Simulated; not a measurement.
# InOsF6, r2SCAN with spin-orbit coupling: a self-consistent calculation at fixed positions

Program: an electronic-structure code (development build), plane waves with its own PAW datasets. The cell is a known structure type with other elements put in, at an estimated volume. It was generated, and needn't be a real material.

## Input

Lengths are in Å, energies in eV and positions fractional. Keys for the starting density, mixing and convergence are left out.

```yaml
crystal:
  lattice:
    - [2.693671, 4.665568, 0.0]
    - [-2.693671, 4.665568, 0.0]
    - [0.0, -3.110378, 4.692265]
  atoms:
    - { symbol: In, position: [0.0, 0.0, 0.0] }
    - { symbol: Os, position: [0.5, 0.5, 0.5], spin: 2, spin_axis: [0.5, 0.86603, 0.0] }
    - { symbol: F, position: [0.421, 0.809, 0.249] }
    - { symbol: F, position: [0.019, 0.421, 0.249] }
    - { symbol: F, position: [0.809, 0.019, 0.249] }
    - { symbol: F, position: [0.579, 0.191, 0.751] }
    - { symbol: F, position: [0.981, 0.579, 0.751] }
    - { symbol: F, position: [0.191, 0.981, 0.751] }
kpoints:
  mp_grid: { grid: [4, 4, 4], shift: [0.0, 0.0, 0.5] }
magnetization:
  noncollinear: true
  spin_orbit: true
scf:
  occupations: { method: fermi_dirac }
hamiltonian:
  pseudopotentials: { kind: paw_fr }
  xc: r2scan
basis:
  ecutwfc: 500
```

## Result

- Free energy: -21828.4056 eV per cell, -2728.5507 eV per atom (its zero depends on the PAW datasets)
- Energy extrapolated to zero smearing: -21828.4027 eV per cell
- Valence electrons: 71
- k-points at the start of the run: 32
- Spin: spinor wavefunctions
- Total spin moment of the cell: about (0.5, 0.9, -0.1) μB

Electrons near each atom are the smooth valence density's integral over a sphere (radii in Å: In 1.40, Os 1.40, F 0.96). The spheres may overlap, only waves up to 11 Å⁻¹ are summed, and the values aren't ionic charges. The spin moments are the program's own, under a smooth weight round each atom that overlaps its neighbours', so an atom can show some of a neighbour's spin and they needn't add up to the total.

| Atom | Electrons | Spin moment (x, y, z), μB |
|---|---|---|
| In 1 | 11.81 | 0.00, 0.00, 0.00 |
| Os 2 | 13.68 | 0.38, 0.69, -0.04 |
| F 3 | 6.68 | -0.01, 0.01, -0.01 |
| F 4 | 6.68 | 0.00, 0.01, 0.01 |
| F 5 | 6.68 | 0.01, 0.00, -0.01 |
| F 6 | 6.68 | -0.01, 0.01, -0.01 |
| F 7 | 6.68 | 0.00, 0.01, 0.01 |
| F 8 | 6.68 | 0.01, 0.00, -0.01 |

Long-wave Fourier components of the smooth valence density, as its integral over the cell times exp(-iG·r), in electrons:

| h k l | d, Å | Re | Im |
|---|---|---|---|
| 0 0 1 | 4.692 | -1.99 | 0.00 |
| 0 1 0 | 4.429 | 3.92 | 0.00 |
| 1 0 0 | 4.429 | 3.93 | 0.00 |
| 1 1 -1 | 4.429 | 3.92 | 0.00 |
| 0 1 -1 | 3.889 | 15.6 | 0.00 |
| 1 0 -1 | 3.889 | 15.6 | 0.00 |
| 1 1 0 | 3.889 | 15.6 | 0.00 |
| 0 1 1 | 2.810 | 19.0 | 0.00 |
| 1 0 1 | 2.810 | 19.0 | 0.00 |
| 1 1 -2 | 2.810 | 19.0 | 0.00 |
| 1 -1 0 | 2.694 | 1.16 | 0.00 |
| 1 2 -1 | 2.694 | 1.16 | 0.00 |
| 2 1 -1 | 2.694 | 1.15 | 0.00 |
| 0 1 -2 | 2.410 | -5.44 | 0.00 |

A later search on this cell and these settings reached a lower state, so the state above isn't the ground state.
